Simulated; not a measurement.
# FTiPt, a composed functional: a self-consistent calculation at fixed positions

Program: an electronic-structure code (development build), plane waves with its own PAW datasets. The cell is a known structure type with other elements put in, then strained and with its atoms displaced. It was generated, and needn't be a real material.

## Input

Lengths are in Å, energies in eV and positions fractional. Keys for the starting density, mixing and convergence are left out.

```yaml
crystal:
  lattice:
    - [-0.008114, 2.718572, 2.722113]
    - [2.719372, -0.006741, 2.720739]
    - [2.725203, 2.72303, -0.012572]
  atoms:
    - { symbol: F, position: [0.501266, 0.495667, 0.565534] }
    - { symbol: Ti, position: [0.954143, 0.03392, 0.990329], spin: 1.0 }
    - { symbol: Pt, position: [0.238022, 0.220647, 0.251307] }
kpoints:
  mp_grid: { grid: [3, 3, 3], shift: [0, 0, 0] }
magnetization:
  spin_polarized: true
scf:
  occupations: { method: fermi_dirac }
hamiltonian:
  pseudopotentials: { kind: paw }
  xc:
    exchange: pbe
    correlation: pbe
    exx: { coeff: 0.417, omega: 0.21 }
basis:
  ecutwfc: 420
```

## Result

The hybrid ran on the mesh above. Its free energy and density were then corrected to a 6×6×6 mesh, by adding the change that a PBE run showed between the two meshes.

- Free energy: -15830.8547 eV per cell, -5276.9516 eV per atom (its zero depends on the PAW datasets)
- Valence electrons: 37
- k-points at the start of the run: 14
- Spin: collinear
- Total spin moment of the cell: about -0.1 μB

Electrons near each atom are the smooth valence density's integral over a sphere (radii in Å: F 0.96, Ti 1.40, Pt 1.40). The spheres may overlap, only waves up to 11 Å⁻¹ are summed, and the values aren't ionic charges. The spin moments are the program's own, from other spheres that don't overlap.

| Atom | Electrons | Spin moment, μB |
|---|---|---|
| F 1 | 6.79 | -0.01 |
| Ti 2 | 11.48 | -0.07 |
| Pt 3 | 17.62 | 0.01 |

Long-wave Fourier components of the smooth valence density, as its integral over the cell times exp(-iG·r), in electrons:

| h k l | d, Å | Re | Im |
|---|---|---|---|
| 0 0 1 | 3.157 | 2.26 | -8.78 |
| 1 0 0 | 3.150 | 2.50 | -9.25 |
| 0 1 0 | 3.148 | 3.88 | -12.9 |
| 1 1 1 | 3.137 | -0.54 | 14.2 |
| 1 1 0 | 2.728 | 2.21 | -1.92 |
| 0 1 1 | 2.726 | 1.61 | -4.62 |
| 1 0 1 | 2.724 | 1.06 | -0.43 |
| 1 0 -1 | 1.933 | 14.0 | 3.05 |
| 0 1 -1 | 1.931 | 13.9 | 1.53 |
| 1 -1 0 | 1.928 | 13.9 | 1.43 |
| 1 1 2 | 1.926 | 12.9 | -0.43 |
| 2 1 1 | 1.924 | 13.3 | 2.30 |
| 1 2 1 | 1.923 | 13.6 | 0.81 |
| 1 1 -1 | 1.649 | 1.74 | -5.34 |

This state isn't known to be the ground state.
